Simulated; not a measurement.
# ThAs, a composed functional: a self-consistent calculation at fixed positions

Program: an electronic-structure code (development build), plane waves with its own PAW datasets. The cell is a known structure type with other elements put in, at an estimated volume. It was generated, and needn't be a real material.

## Input

Lengths are in Å, energies in eV and positions fractional. Keys for the starting density, mixing and convergence are left out.

```yaml
crystal:
  lattice:
    - [0.0, 2.981369, 2.981369]
    - [2.981369, 0.0, 2.981369]
    - [2.981369, 2.981369, 0.0]
  atoms:
    - { symbol: Th, position: [0.0, 0.0, 0.0] }
    - { symbol: As, position: [0.5, 0.5, 0.5] }
kpoints:
  mp_grid: { grid: [5, 5, 5], shift: [0.0, 0.0, 0.0] }
magnetization:
  spin_polarized: false
scf:
  occupations: { method: cold, width: 0.0144 }
  lower_state_search: "off"
hamiltonian:
  pseudopotentials: { kind: paw }
  xc: { exchange: r2scan, correlation: pbe }
basis:
  ecutwfc: 500
```

## Result

- Free energy: -18109.8056 eV per cell, -9054.9028 eV per atom (its zero depends on the PAW datasets)
- Energy extrapolated to zero smearing: -18109.8053 eV per cell
- Valence electrons: 27
- k-points at the start of the run: 10
- Spin: not polarised

Electrons near each atom are the smooth valence density's integral over a sphere (radii in Å: Th 1.40, As 1.40). The spheres may overlap, only waves up to 11 Å⁻¹ are summed, and the values aren't ionic charges.

| Atom | Electrons |
|---|---|
| Th 1 | 8.50 |
| As 2 | 14.45 |

Long-wave Fourier components of the smooth valence density, as its integral over the cell times exp(-iG·r), in electrons:

| h k l | d, Å | Re | Im |
|---|---|---|---|
| 0 0 1 | 3.443 | -6.21 | 0.00 |
| 0 1 0 | 3.443 | -6.21 | 0.00 |
| 1 0 0 | 3.443 | -6.21 | 0.00 |
| 1 1 1 | 3.443 | -6.21 | 0.00 |
| 0 1 1 | 2.981 | 13.8 | 0.00 |
| 1 0 1 | 2.981 | 13.8 | 0.00 |
| 1 1 0 | 2.981 | 13.8 | 0.00 |
| 0 1 -1 | 2.108 | 8.84 | 0.00 |
| 1 0 -1 | 2.108 | 8.84 | 0.00 |
| 1 1 2 | 2.108 | 8.84 | 0.00 |
| 1 2 1 | 2.108 | 8.84 | 0.00 |
| 1 -1 0 | 2.108 | 8.84 | 0.00 |
| 2 1 1 | 2.108 | 8.84 | 0.00 |
| 0 1 2 | 1.798 | -5.76 | 0.00 |

This state isn't known to be the ground state.
